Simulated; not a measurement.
# AlB2Fe2, PBE: a self-consistent calculation at fixed positions

Program: an electronic-structure code (development build), plane waves with its own PAW datasets. The cell is strained, with displaced atoms. It was generated, and needn't be a real material.

## Input

Lengths are in Å, energies in eV and positions fractional. Keys for the starting density, mixing and convergence are left out.

```yaml
crystal:
  lattice:
    - [3.009434, 0.046448, -0.039528]
    - [1.416954, -5.607779, 0.013708]
    - [0.038879, 0.017424, -2.95473]
  atoms:
    - { symbol: Al, position: [0.994402, 0.995335, 0.012509] }
    - { symbol: B, position: [0.187789, 0.561209, 0.03103] }
    - { symbol: B, position: [0.766399, 0.43883, 0.987999] }
    - { symbol: Fe, position: [0.372533, 0.308154, 0.499739] }
    - { symbol: Fe, position: [0.635255, 0.714572, 0.497549] }
kpoints:
  mp_grid: { grid: [6, 3, 6], shift: [0.0, 0.0, 0.0] }
magnetization:
  spin_polarized: false
scf:
  occupations: { method: fermi_dirac }
  lower_state_search: "off"
hamiltonian:
  pseudopotentials: { kind: paw }
  xc: pbe
basis:
  ecutwfc: 420
```

## Result

- Free energy: -9811.3345 eV per cell, -1962.2669 eV per atom (its zero depends on the PAW datasets)
- Energy extrapolated to zero smearing: -9811.2460 eV per cell
- Valence electrons: 41
- k-points at the start of the run: 56
- Spin: not polarised

Electrons near each atom are the smooth valence density's integral over a sphere (radii in Å: Al 1.40, B 1.15, Fe 1.40). The spheres may overlap, only waves up to 11 Å⁻¹ are summed, and the values aren't ionic charges.

| Atom | Electrons |
|---|---|
| Al 1 | 2.26 |
| B 2 | 3.50 |
| B 3 | 3.48 |
| Fe 4 | 16.27 |
| Fe 5 | 16.18 |

Long-wave Fourier components of the smooth valence density, as its integral over the cell times exp(-iG·r), in electrons:

| h k l | d, Å | Re | Im |
|---|---|---|---|
| 0 1 0 | 5.629 | -10.9 | 0.66 |
| 0 0 1 | 2.954 | -19.6 | -0.42 |
| 1 0 0 | 2.928 | -14.2 | 0.51 |
| 1 1 0 | 2.884 | -10.5 | 1.20 |
| 0 2 0 | 2.814 | -15.9 | 2.68 |
| 0 1 -1 | 2.628 | 3.99 | -0.59 |
| 0 1 1 | 2.603 | 4.50 | -0.29 |
| 1 -1 0 | 2.383 | 16.6 | 0.66 |
| 1 2 0 | 2.312 | 17.5 | -3.24 |
| 1 0 1 | 2.110 | 12.1 | -0.18 |
| 1 1 1 | 2.087 | 8.88 | -0.73 |
| 1 0 -1 | 2.051 | 11.8 | -0.30 |
| 0 2 -1 | 2.049 | 15.0 | -2.11 |
| 1 1 -1 | 2.041 | 8.50 | -0.93 |

This state isn't known to be the ground state.
